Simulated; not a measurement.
# Ge3Pd3Mn3, PBE: a self-consistent calculation at fixed positions

Program: an electronic-structure code (development build), plane waves with its own PAW datasets. The cell is strained, with displaced atoms. It was generated, and needn't be a real material.

## Input

Lengths are in Å, energies in eV and positions fractional. Keys for the starting density, mixing and convergence are left out.

```yaml
crystal:
  lattice:
    - [3.323715, 5.79772, -0.059452]
    - [-3.265077, 5.763865, 0.003888]
    - [-0.034126, -0.017284, 3.547315]
  atoms:
    - { symbol: Ge, position: [0.344676, 0.318197, 0.022259] }
    - { symbol: Ge, position: [0.666154, 0.663756, 0.026497] }
    - { symbol: Ge, position: [0.989674, 0.981401, 0.469565] }
    - { symbol: Pd, position: [0.251247, 0.740494, 0.023331] }
    - { symbol: Pd, position: [0.75353, 0.998738, 0.005609] }
    - { symbol: Pd, position: [0.000797, 0.274472, 0.045262] }
    - { symbol: Mn, position: [0.602543, 0.415675, 0.503061] }
    - { symbol: Mn, position: [0.438661, 0.985741, 0.528614] }
    - { symbol: Mn, position: [0.008597, 0.582771, 0.488967] }
kpoints:
  mp_grid: { grid: [3, 3, 5], shift: [0.0, 0.5, 0.5] }
magnetization:
  spin_polarized: false
scf:
  occupations: { method: fermi_dirac }
  lower_state_search: "off"
hamiltonian:
  pseudopotentials: { kind: paw }
  xc: pbe
basis:
  ecutwfc: 420
```

## Result

- Free energy: -45498.2860 eV per cell, -5055.3651 eV per atom (its zero depends on the PAW datasets)
- Energy extrapolated to zero smearing: -45498.0034 eV per cell
- Valence electrons: 141
- k-points at the start of the run: 23
- Spin: not polarised

Electrons near each atom are the smooth valence density's integral over a sphere (radii in Å: Ge 1.40, Pd 1.40, Mn 1.40). The spheres may overlap, only waves up to 11 Å⁻¹ are summed, and the values aren't ionic charges.

| Atom | Electrons |
|---|---|
| Ge 1 | 13.18 |
| Ge 2 | 13.28 |
| Ge 3 | 13.61 |
| Pd 4 | 17.54 |
| Pd 5 | 17.70 |
| Pd 6 | 17.51 |
| Mn 7 | 14.30 |
| Mn 8 | 14.29 |
| Mn 9 | 14.36 |

Long-wave Fourier components of the smooth valence density, as its integral over the cell times exp(-iG·r), in electrons:

| h k l | d, Å | Re | Im |
|---|---|---|---|
| 1 1 0 | 5.780 | 3.45 | 2.58 |
| 1 0 0 | 5.749 | 5.51 | 3.46 |
| 0 1 0 | 5.699 | 3.36 | 2.16 |
| 0 0 1 | 3.547 | 15.0 | -9.85 |
| 2 1 0 | 3.341 | 6.52 | 0.25 |
| 1 2 0 | 3.312 | 2.43 | 13.4 |
| 1 -1 0 | 3.294 | 0.27 | 5.04 |
| 1 0 -1 | 3.048 | -0.42 | 4.13 |
| 1 1 -1 | 3.036 | -0.10 | 1.94 |
| 0 1 1 | 3.027 | -2.15 | 0.17 |
| 1 1 1 | 3.010 | -2.88 | -2.87 |
| 0 1 -1 | 2.995 | -0.42 | -4.00 |
| 1 0 1 | 2.990 | -1.21 | -8.24 |
| 2 2 0 | 2.890 | 8.56 | 4.68 |

This state isn't known to be the ground state.
